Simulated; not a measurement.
# O12Cd2V4, a composed functional +U: a self-consistent calculation at fixed positions

Program: an electronic-structure code (development build), plane waves with its own PAW datasets. The cell is a slab in vacuum. It was generated, and needn't be a real material.

## Input

Lengths are in Å, energies in eV and positions fractional. Keys for the starting density, mixing and convergence are left out.

```yaml
crystal:
  lattice:
    - [5.141499, 0.0, 0.0]
    - [2.534511, 6.722709, 0.0]
    - [0.0, 0.0, 22.53642656]
  atoms:
    - { symbol: O, position: [0.379974, 0.623543, 0.47344677] }
    - { symbol: O, position: [0.100297, 0.694329, 0.62071578] }
    - { symbol: O, position: [0.326463, 0.460397, 0.38383678] }
    - { symbol: O, position: [0.065367, 0.528783, 0.5284903] }
    - { symbol: Cd, position: [0.864706, 0.034635, 0.4263076] }
    - { symbol: Cd, position: [0.585487, 0.112771, 0.57207629] }
    - { symbol: V, position: [0.17166, 0.410739, 0.4525921] }
    - { symbol: V, position: [0.8951, 0.488949, 0.60096118] }
    - { symbol: V, position: [0.538841, 0.663946, 0.39739628] }
    - { symbol: V, position: [0.262647, 0.733249, 0.54807247] }
    - { symbol: O, position: [0.427693, 0.190834, 0.47747573] }
    - { symbol: O, position: [0.133929, 0.272827, 0.62283284] }
    - { symbol: O, position: [0.288545, 0.887984, 0.37716716] }
    - { symbol: O, position: [0.01131, 0.967753, 0.5229541] }
    - { symbol: O, position: [0.90233, 0.34712, 0.42939445] }
    - { symbol: O, position: [0.634101, 0.418419, 0.57866158] }
    - { symbol: O, position: [0.80332, 0.743824, 0.4252327] }
    - { symbol: O, position: [0.537906, 0.80871, 0.57002091] }
kpoints:
  mp_grid: { grid: [4, 3, 1], shift: [0.5, 0.5, 0.0] }
magnetization:
  spin_polarized: false
scf:
  occupations: { method: cold, width: 0.0521 }
  lower_state_search: "off"
hamiltonian:
  pseudopotentials: { kind: paw }
  xc: { exchange: { rpw86: 0.84, rpbe: 0.16 }, correlation: pbe }
  hubbard:
    projectors: all-electron-ortho-atomic
    sites: [{ species: V, l: d, u_eff: 4.23 }]
efield:
  axis: 3
  dipole_correction: true
basis:
  ecutwfc: 420
```

## Result

- Free energy: -35173.5530 eV per cell, -1954.0863 eV per atom (its zero depends on the PAW datasets)
- Energy extrapolated to zero smearing: -35173.5530 eV per cell
- Valence electrons: 164
- k-points at the start of the run: 6
- Spin: not polarised

Electrons near each atom are the smooth valence density's integral over a sphere (radii in Å: O 0.95, Cd 1.40, V 1.40). The spheres may overlap, only waves up to 11 Å⁻¹ are summed, and the values aren't ionic charges.

| Atom | Electrons |
|---|---|
| O 1 | 5.70 |
| O 2 | 5.56 |
| O 3 | 5.61 |
| O 4 | 5.73 |
| Cd 5 | 18.52 |
| Cd 6 | 18.49 |
| V 7 | 13.86 |
| V 8 | 13.66 |
| V 9 | 13.07 |
| V 10 | 13.45 |
| O 11 | 5.65 |
| O 12 | 5.63 |
| O 13 | 5.59 |
| O 14 | 5.62 |
| O 15 | 5.70 |
| O 16 | 5.71 |
| O 17 | 5.63 |
| O 18 | 5.65 |

Eigenvalues of the Hubbard occupation matrices (for one spin):

- V 7 3d: 0.27 0.28 0.30 0.36 0.36
- V 8 3d: 0.20 0.30 0.33 0.35 0.40
- V 9 3d: 0.20 0.30 0.33 0.35 0.39
- V 10 3d: 0.27 0.27 0.30 0.36 0.37

Long-wave Fourier components of the smooth valence density, as its integral over the cell times exp(-iG·r), in electrons:

| h k l | d, Å | Re | Im |
|---|---|---|---|
| 0 0 1 | 22.536 | -143 | 0.11 |
| 0 0 2 | 11.268 | 89.0 | -0.12 |
| 0 0 3 | 7.512 | -23.8 | 0.05 |
| 0 1 0 | 6.723 | -9.07 | 5.02 |
| 0 1 1 | 6.442 | 12.2 | -7.21 |
| 0 1 -1 | 6.442 | 1.17 | -0.03 |
| 0 1 2 | 5.773 | -7.93 | 4.98 |
| 0 1 -2 | 5.773 | 6.07 | -4.38 |
| 0 0 4 | 5.634 | -29.4 | -0.05 |
| 0 1 3 | 5.010 | -1.89 | 0.61 |
| 0 1 -3 | 5.010 | -7.37 | 5.05 |
| 1 0 0 | 4.811 | 2.10 | -2.48 |
| 1 1 0 | 4.794 | 4.62 | 14.3 |
| 1 0 1 | 4.705 | -2.80 | 4.32 |

This state isn't known to be the ground state.
